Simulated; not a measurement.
# C2HgN2Se2, LDA: a self-consistent calculation at fixed positions

Program: an electronic-structure code (development build), plane waves with its own PAW datasets. The cell is a known structure type with other elements put in, at an estimated volume. It was generated, and needn't be a real material.

## Input

Lengths are in Å, energies in eV and positions fractional. Keys for the starting density, mixing and convergence are left out.

```yaml
crystal:
  lattice:
    - [0.0, 4.178985, 0.0]
    - [5.62333, -2.089493, 0.0]
    - [0.612239, 0.0, -6.62486]
  atoms:
    - { symbol: C, position: [0.2597, 0.5194, 0.7739] }
    - { symbol: C, position: [0.7403, 0.4806, 0.2261] }
    - { symbol: Hg, position: [0.0, 0.0, 0.0] }
    - { symbol: "N", position: [0.358, 0.716, 0.8362] }
    - { symbol: "N", position: [0.642, 0.284, 0.1638] }
    - { symbol: Se, position: [0.1269, 0.2538, 0.6778] }
    - { symbol: Se, position: [0.8731, 0.7462, 0.3222] }
kpoints:
  mp_grid: { grid: [5, 3, 3], shift: [0.5, 0.0, 0.5] }
magnetization:
  spin_polarized: false
scf:
  occupations: { method: fermi_dirac, width: 0.1164 }
  lower_state_search: "off"
hamiltonian:
  pseudopotentials: { kind: paw }
  xc: lda
basis:
  ecutwfc: 420
```

## Result

- Free energy: -25518.1804 eV per cell, -3645.4543 eV per atom (its zero depends on the PAW datasets)
- Energy extrapolated to zero smearing: -25518.1803 eV per cell
- Valence electrons: 70
- k-points at the start of the run: 23
- Spin: not polarised

Electrons near each atom are the smooth valence density's integral over a sphere (radii in Å: C 1.06, Hg 1.40, N 1.02, Se 1.40). The spheres may overlap, only waves up to 11 Å⁻¹ are summed, and the values aren't ionic charges.

| Atom | Electrons |
|---|---|
| C 1 | 4.74 |
| C 2 | 4.74 |
| Hg 3 | 18.57 |
| N 4 | 5.12 |
| N 5 | 5.12 |
| Se 6 | 15.51 |
| Se 7 | 15.51 |

Long-wave Fourier components of the smooth valence density, as its integral over the cell times exp(-iG·r), in electrons:

| h k l | d, Å | Re | Im |
|---|---|---|---|
| 0 0 1 | 6.625 | 11.0 | 0.00 |
| 0 1 0 | 5.599 | 7.99 | 0.00 |
| 0 1 1 | 4.485 | 30.2 | 0.00 |
| 0 1 -1 | 4.095 | -1.65 | 0.00 |
| 1 0 0 | 3.915 | 26.8 | 0.00 |
| 1 -1 0 | 3.915 | 26.8 | 0.00 |
| 1 -1 -1 | 3.419 | 29.0 | 0.00 |
| 1 0 1 | 3.419 | 29.0 | 0.00 |
| 1 0 -1 | 3.324 | -20.3 | 0.00 |
| 1 -1 1 | 3.324 | -20.3 | 0.00 |
| 0 0 2 | 3.312 | -8.87 | 0.00 |
| 0 1 2 | 2.973 | -5.45 | 0.00 |
| 0 2 0 | 2.800 | -11.0 | 0.00 |
| 1 1 0 | 2.784 | 2.85 | 0.00 |

This state isn't known to be the ground state.
